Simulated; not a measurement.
# Tl2Au6Rb4, a composed functional: a self-consistent calculation at fixed positions

Program: an electronic-structure code (development build), plane waves with its own PAW datasets. The cell is strained, with displaced atoms. It was generated, and needn't be a real material.

## Input

Lengths are in Å, energies in eV and positions fractional. Keys for the starting density, mixing and convergence are left out.

```yaml
crystal:
  lattice:
    - [5.635885, -0.04148, -0.019061]
    - [-0.049409, 6.425985, 0.022951]
    - [-0.030461, 0.030792, 8.977791]
  atoms:
    - { symbol: Tl, position: [0.287096, 0.490682, 0.597775] }
    - { symbol: Tl, position: [0.711543, 0.513991, 0.439798] }
    - { symbol: Au, position: [0.282588, 0.189465, 0.789753] }
    - { symbol: Au, position: [0.241686, 0.772779, 0.815579] }
    - { symbol: Au, position: [0.728225, 0.771059, 0.217046] }
    - { symbol: Au, position: [0.747497, 0.248257, 0.209612] }
    - { symbol: Au, position: [0.93342, 0.015363, 0.914055] }
    - { symbol: Au, position: [0.477533, 0.980288, 0.001748] }
    - { symbol: Rb, position: [0.2476, 0.034124, 0.396213] }
    - { symbol: Rb, position: [0.74512, 0.058417, 0.616425] }
    - { symbol: Rb, position: [0.25707, 0.505626, 0.148916] }
    - { symbol: Rb, position: [0.729856, 0.468155, 0.861122] }
kpoints:
  mp_grid: { grid: [3, 3, 2], shift: [0.5, 0.5, 0.5] }
magnetization:
  spin_polarized: false
scf:
  occupations: { method: fermi_dirac, width: 0.0189 }
  lower_state_search: "off"
hamiltonian:
  pseudopotentials: { kind: paw }
  xc: { exchange: { b88: 0.67, pbe: 0.33 }, correlation: pbesol }
basis:
  ecutwfc: 420
```

## Result

- Free energy: -115266.2709 eV per cell, -9605.5226 eV per atom (its zero depends on the PAW datasets)
- Energy extrapolated to zero smearing: -115266.2709 eV per cell
- Valence electrons: 176
- k-points at the start of the run: 9
- Spin: not polarised

Electrons near each atom are the smooth valence density's integral over a sphere (radii in Å: Tl 1.40, Au 1.40, Rb 1.40). The spheres may overlap, only waves up to 11 Å⁻¹ are summed, and the values aren't ionic charges.

| Atom | Electrons |
|---|---|
| Tl 1 | 11.48 |
| Tl 2 | 11.47 |
| Au 3 | 18.12 |
| Au 4 | 18.07 |
| Au 5 | 17.87 |
| Au 6 | 17.82 |
| Au 7 | 18.03 |
| Au 8 | 18.01 |
| Rb 9 | 7.48 |
| Rb 10 | 7.54 |
| Rb 11 | 7.50 |
| Rb 12 | 7.53 |

Long-wave Fourier components of the smooth valence density, as its integral over the cell times exp(-iG·r), in electrons:

| h k l | d, Å | Re | Im |
|---|---|---|---|
| 0 0 1 | 8.977 | 29.8 | 10.6 |
| 0 1 0 | 6.425 | 22.1 | -3.69 |
| 1 0 0 | 5.635 | -12.5 | 4.59 |
| 0 1 1 | 5.242 | 36.1 | 16.5 |
| 0 1 -1 | 5.208 | 29.3 | -7.66 |
| 1 0 -1 | 4.787 | -47.9 | -6.56 |
| 1 0 1 | 4.759 | 46.4 | 6.34 |
| 0 0 2 | 4.489 | -19.0 | 15.5 |
| 1 -1 0 | 4.269 | -0.31 | -0.28 |
| 1 1 0 | 4.205 | 6.02 | -2.66 |
| 1 -1 -1 | 3.869 | -15.4 | 1.04 |
| 1 -1 1 | 3.841 | -7.00 | 7.94 |
| 1 1 -1 | 3.809 | 4.16 | -9.35 |
| 1 1 1 | 3.808 | -5.80 | 10.1 |

This state isn't known to be the ground state.
